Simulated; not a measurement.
# Nb2Mn2P2F2, r2SCAN +U: a self-consistent calculation at fixed positions

Program: an electronic-structure code (development build), plane waves with its own PAW datasets. The cell is a known structure type with other elements put in, then strained and with its atoms displaced. It was generated, and needn't be a real material.

## Input

Lengths are in Å, energies in eV and positions fractional. Keys for the starting density, mixing and convergence are left out.

```yaml
crystal:
  lattice:
    - [3.789122, 0.002725, -0.004833]
    - [0.002725, 3.785739, -0.001387]
    - [-0.010991, -0.003153, 8.599795]
  atoms:
    - { symbol: Nb, position: [0.221391, 0.202019, 0.345054] }
    - { symbol: Nb, position: [0.769491, 0.745355, 0.661179] }
    - { symbol: Mn, position: [0.326777, 0.737606, 0.953762] }
    - { symbol: Mn, position: [0.712564, 0.268297, 0.004562] }
    - { symbol: P, position: [0.748317, 0.772019, 0.135925] }
    - { symbol: P, position: [0.294911, 0.22857, 0.852802] }
    - { symbol: F, position: [0.203721, 0.775838, 0.517631] }
    - { symbol: F, position: [0.730944, 0.264759, 0.488343] }
kpoints:
  mp_grid: { grid: [5, 5, 2], shift: [0.0, 0.5, 0.5] }
magnetization:
  spin_polarized: true
scf:
  occupations: { method: fermi_dirac }
hamiltonian:
  pseudopotentials: { kind: paw }
  xc: r2scan
  hubbard: { projectors: atomic, sites: [{ species: Mn, l: d, u_eff: 3.97 }] }
basis:
  ecutwfc: 500
```

## Result

- Free energy: -20066.8451 eV per cell, -2508.3556 eV per atom (its zero depends on the PAW datasets)
- Energy extrapolated to zero smearing: -20066.8025 eV per cell
- Valence electrons: 80
- k-points at the start of the run: 25
- Spin: collinear
- Total spin moment of the cell: about -0.1 μB

Electrons near each atom are the smooth valence density's integral over a sphere (radii in Å: Nb 1.40, Mn 1.40, P 1.39, F 0.96). The spheres may overlap, only waves up to 11 Å⁻¹ are summed, and the values aren't ionic charges. The spin moments are the program's own, from other spheres that don't overlap.

| Atom | Electrons | Spin moment, μB |
|---|---|---|
| Nb 1 | 11.03 | -1.40 |
| Nb 2 | 11.06 | 1.13 |
| Mn 3 | 15.33 | -3.04 |
| Mn 4 | 15.21 | 3.22 |
| P 5 | 4.99 | 0.01 |
| P 6 | 5.53 | -0.02 |
| F 7 | 6.79 | 0.01 |
| F 8 | 6.76 | -0.01 |

Long-wave Fourier components of the smooth valence density, as its integral over the cell times exp(-iG·r), in electrons:

| h k l | d, Å | Re | Im |
|---|---|---|---|
| 0 0 1 | 8.600 | 7.15 | 4.37 |
| 0 0 2 | 4.300 | 25.9 | 5.84 |
| 1 0 0 | 3.789 | -5.53 | 1.34 |
| 0 1 0 | 3.786 | 1.16 | 0.42 |
| 1 0 -1 | 3.471 | -5.43 | 3.68 |
| 0 1 -1 | 3.466 | 10.3 | 2.09 |
| 1 0 1 | 3.464 | -15.4 | -0.51 |
| 0 1 1 | 3.464 | -16.9 | -2.35 |
| 0 0 3 | 2.867 | 16.3 | 6.41 |
| 1 0 -2 | 2.846 | -24.4 | 5.27 |
| 0 1 -2 | 2.842 | -12.4 | -3.41 |
| 0 1 2 | 2.840 | 8.03 | -0.82 |
| 1 0 2 | 2.839 | 12.0 | -0.68 |
| 1 1 0 | 2.680 | 14.8 | -3.72 |

This state isn't known to be the ground state.
